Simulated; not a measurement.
# Au4In2Nd2, PBE +U: a self-consistent calculation at fixed positions

Program: an electronic-structure code (development build), plane waves with its own PAW datasets. The cell is strained, with displaced atoms. It was generated, and needn't be a real material.

## Input

Lengths are in Å, energies in eV and positions fractional. Keys for the starting density, mixing and convergence are left out.

```yaml
crystal:
  lattice:
    - [-3.481377, 6.827238, 3.413976]
    - [3.420322, -0.092016, 3.536953]
    - [3.312619, 3.321396, 0.015687]
  atoms:
    - { symbol: Au, position: [0.120975, 0.377608, 0.170385], spin: 0.0 }
    - { symbol: Au, position: [0.645606, 0.849406, 0.257942], spin: 0.0 }
    - { symbol: Au, position: [0.299797, 0.076613, 0.869376], spin: 0.0 }
    - { symbol: Au, position: [0.858984, 0.577316, 0.825132], spin: 0.0 }
    - { symbol: In, position: [0.975517, 0.961833, 0.000112], spin: 0.0 }
    - { symbol: In, position: [0.491243, 0.57994, 0.067919], spin: 0.0 }
    - { symbol: Nd, position: [0.223432, 0.802072, 0.517709], spin: 3.0 }
    - { symbol: Nd, position: [0.770039, 0.185027, 0.517354], spin: -3.0 }
kpoints:
  mp_grid: { grid: [3, 4, 5], shift: [0.5, 0.5, 0.5] }
magnetization:
  spin_polarized: true
scf:
  occupations: { method: fermi_dirac }
hamiltonian:
  pseudopotentials: { kind: paw }
  xc: pbe
  hubbard:
    projectors: all-electron-ortho-atomic
    sites: [{ species: Nd, l: f, u: 5.59, j: 0.88 }]
basis:
  ecutwfc: 420
```

## Result

- Free energy: -78456.5033 eV per cell, -9807.0629 eV per atom (its zero depends on the PAW datasets)
- Energy extrapolated to zero smearing: -78456.4485 eV per cell
- Valence electrons: 130
- k-points at the start of the run: 30
- Spin: collinear
- Total spin moment of the cell: about 0.0 μB

Electrons near each atom are the smooth valence density's integral over a sphere (radii in Å: Au 1.40, In 1.40, Nd 1.40). The spheres may overlap, only waves up to 11 Å⁻¹ are summed, and the values aren't ionic charges. The spin moments are the program's own, from other spheres that don't overlap.

| Atom | Electrons | Spin moment, μB |
|---|---|---|
| Au 1 | 18.15 | 0.00 |
| Au 2 | 18.12 | 0.00 |
| Au 3 | 18.15 | 0.00 |
| Au 4 | 18.10 | 0.00 |
| In 5 | 11.82 | 0.00 |
| In 6 | 11.62 | 0.00 |
| Nd 7 | 11.87 | 2.92 |
| Nd 8 | 11.74 | -2.96 |

Long-wave Fourier components of the smooth valence density, as the integral over the cell of the density times exp(-iG·r), in electrons:

| h k l | d, Å | Re | Im |
|---|---|---|---|
| 1 0 0 | 7.918 | 11.2 | -0.05 |
| 0 1 0 | 4.250 | 5.64 | 9.00 |
| 0 1 1 | 4.063 | -3.62 | 1.95 |
| 1 0 1 | 4.057 | 7.31 | -0.01 |
| 1 -1 0 | 4.053 | 4.95 | 4.35 |
| 2 0 0 | 3.959 | -15.9 | -2.56 |
| 1 1 1 | 3.908 | -9.67 | -4.41 |
| 0 0 1 | 3.884 | 22.5 | -5.49 |
| 1 1 0 | 3.498 | -17.3 | -14.4 |
| 2 0 1 | 3.388 | -18.3 | -2.95 |
| 1 -1 -1 | 3.379 | -18.5 | 2.41 |
| 2 -1 0 | 3.190 | -15.0 | -6.90 |
| 2 1 1 | 3.127 | -7.22 | 9.37 |
| 1 0 -1 | 3.105 | 1.95 | -14.5 |

This state isn't known to be the ground state. An open f shell has many self-consistent states, and a run often ends in a higher one.
